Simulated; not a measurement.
# Be6Sn5B2, BLYP: a self-consistent calculation at fixed positions

Program: an electronic-structure code (development build), plane waves with its own PAW datasets. The cell is a known structure type with other elements put in, at an estimated volume. It was generated, and needn't be a real material.

## Input

Lengths are in Å, energies in eV and positions fractional. Keys for the starting density, mixing and convergence are left out.

```yaml
crystal:
  lattice:
    - [6.241532, 0.0, 0.0]
    - [-3.120766, 5.405328, 0.0]
    - [0.0, 0.0, 5.296451]
  atoms:
    - { symbol: Be, position: [0.2551, 0.0, 0.2545] }
    - { symbol: Be, position: [0.7449, 0.7449, 0.7455] }
    - { symbol: Be, position: [0.0, 0.2551, 0.2545] }
    - { symbol: Be, position: [0.2551, 0.0, 0.7455] }
    - { symbol: Be, position: [0.7449, 0.7449, 0.2545] }
    - { symbol: Be, position: [0.0, 0.2551, 0.7455] }
    - { symbol: Sn, position: [0.3333, 0.6667, 0.5] }
    - { symbol: Sn, position: [0.6667, 0.3333, 0.5] }
    - { symbol: Sn, position: [0.0, 0.5968, 0.0] }
    - { symbol: Sn, position: [0.5968, 0.0, 0.0] }
    - { symbol: Sn, position: [0.4032, 0.4032, 0.0] }
    - { symbol: B, position: [0.0, 0.0, 0.0] }
    - { symbol: B, position: [0.0, 0.0, 0.5] }
kpoints:
  mp_grid: { grid: [4, 4, 4], shift: [0.0, 0.0, 0.5] }
magnetization:
  spin_polarized: false
scf:
  occupations: { method: cold, width: 0.0466 }
  lower_state_search: "off"
hamiltonian:
  pseudopotentials: { kind: paw }
  xc: blyp
basis:
  ecutwfc: 420
```

## Result

- Free energy: -31062.7355 eV per cell, -2389.4412 eV per atom (its zero depends on the PAW datasets)
- Energy extrapolated to zero smearing: -31062.7363 eV per cell
- Valence electrons: 88
- k-points at the start of the run: 14
- Spin: not polarised

Electrons near each atom are the smooth valence density's integral over a sphere (radii in Å: Be 1.31, Sn 1.40, B 1.15). The spheres may overlap, only waves up to 11 Å⁻¹ are summed, and the values aren't ionic charges.

| Atom | Electrons |
|---|---|
| Be 1 | 2.10 |
| Be 2 | 2.10 |
| Be 3 | 2.10 |
| Be 4 | 2.10 |
| Be 5 | 2.10 |
| Be 6 | 2.10 |
| Sn 7 | 12.36 |
| Sn 8 | 12.36 |
| Sn 9 | 12.54 |
| Sn 10 | 12.54 |
| Sn 11 | 12.54 |
| B 12 | 2.90 |
| B 13 | 2.80 |

Long-wave Fourier components of the smooth valence density, as its integral over the cell times exp(-iG·r), in electrons:

| h k l | d, Å | Re | Im |
|---|---|---|---|
| 0 1 0 | 5.405 | -11.5 | 0.00 |
| 1 0 0 | 5.405 | -11.5 | 0.00 |
| 1 -1 0 | 5.405 | -11.5 | 0.00 |
| 0 0 1 | 5.296 | 11.2 | 0.00 |
| 0 1 1 | 3.783 | 3.34 | 0.00 |
| 0 1 -1 | 3.783 | 3.34 | 0.00 |
| 1 0 1 | 3.783 | 3.34 | 0.00 |
| 1 0 -1 | 3.783 | 3.34 | 0.00 |
| 1 -1 1 | 3.783 | 3.35 | 0.00 |
| 1 -1 -1 | 3.783 | 3.35 | 0.00 |
| 1 1 0 | 3.121 | 7.62 | 14.9 |
| 1 -2 0 | 3.121 | 7.62 | 14.9 |
| 2 -1 0 | 3.121 | 7.62 | -14.9 |
| 0 2 0 | 2.703 | 6.75 | 0.00 |

This state isn't known to be the ground state.
